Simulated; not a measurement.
# VPt3, r2SCAN +U with spin-orbit coupling: a self-consistent calculation at fixed positions

Program: an electronic-structure code (development build), plane waves with its own PAW datasets. The cell is a known structure type with other elements put in, then strained and with its atoms displaced. It was generated, and needn't be a real material.

## Input

Lengths are in Å, energies in eV and positions fractional. Keys for the starting density, mixing and convergence are left out.

```yaml
crystal:
  lattice:
    - [3.976822, -0.015303, -0.060265]
    - [-0.015303, 3.950691, 0.03147]
    - [-0.060265, 0.03147, 3.909995]
  atoms:
    - { symbol: V, position: [0.003862, 0.007166, 0.009907], spin: 2, spin_axis: [-0.01541, 0.00805, 0.99985] }
    - { symbol: Pt, position: [0.993369, 0.501059, 0.508278] }
    - { symbol: Pt, position: [0.474322, 0.988986, 0.487583] }
    - { symbol: Pt, position: [0.534196, 0.500587, 0.001535] }
kpoints:
  mp_grid: { grid: [5, 5, 5], shift: [0.5, 0.5, 0.5] }
magnetization:
  noncollinear: true
  spin_orbit: true
scf:
  occupations: { method: fermi_dirac }
hamiltonian:
  pseudopotentials: { kind: paw_fr }
  xc: r2scan
  hubbard:
    projectors: all-electron-ortho-atomic
    sites: [{ species: V, l: d, u_eff: 2.89 }]
basis:
  ecutwfc: 500
```

## Result

- Free energy: -40451.6621 eV per cell, -10112.9155 eV per atom (its zero depends on the PAW datasets)
- Energy extrapolated to zero smearing: -40451.6200 eV per cell
- Valence electrons: 67
- k-points at the start of the run: 125
- Spin: spinor wavefunctions
- Total spin moment of the cell: about (0.0, 0.0, 1.7) μB

Electrons near each atom are the smooth valence density's integral over a sphere (radii in Å: V 1.40, Pt 1.40). The spheres may overlap, only waves up to 11 Å⁻¹ are summed, and the values aren't ionic charges. The spin moments are the program's own, under a smooth weight round each atom that overlaps its neighbours', so an atom can show some of a neighbour's spin and they needn't add up to the total.

| Atom | Electrons | Spin moment (x, y, z), μB |
|---|---|---|
| V 1 | 12.05 | -0.03, 0.01, 1.84 |
| Pt 2 | 17.14 | 0.00, 0.00, -0.11 |
| Pt 3 | 17.13 | 0.00, 0.00, -0.12 |
| Pt 4 | 17.14 | 0.00, 0.00, -0.12 |

Eigenvalues of the Hubbard occupation matrices (spin and orbital together):

- V 1 3d: 0.10 0.10 0.15 0.16 0.17 0.31 0.32 0.35 0.96 0.97

Long-wave Fourier components of the smooth valence density, as its integral over the cell times exp(-iG·r), in electrons:

| h k l | d, Å | Re | Im |
|---|---|---|---|
| 1 0 0 | 3.975 | -3.08 | 1.02 |
| 0 1 0 | 3.950 | -3.57 | 0.61 |
| 0 0 1 | 3.908 | -3.46 | -1.09 |
| 1 0 -1 | 2.830 | -2.14 | 2.31 |
| 1 -1 0 | 2.812 | -2.50 | -3.42 |
| 0 1 1 | 2.800 | -2.26 | -2.81 |
| 1 1 0 | 2.792 | -2.29 | -5.43 |
| 0 1 -1 | 2.756 | -2.26 | 0.63 |
| 1 0 1 | 2.745 | -2.29 | 4.03 |
| 1 -1 -1 | 2.319 | 30.5 | -0.14 |
| 1 1 -1 | 2.283 | 29.8 | 0.20 |
| 1 1 1 | 2.261 | 29.0 | -0.38 |
| 1 -1 1 | 2.248 | 29.1 | -0.68 |
| 2 0 0 | 1.988 | 23.6 | -0.38 |

This state isn't known to be the ground state.
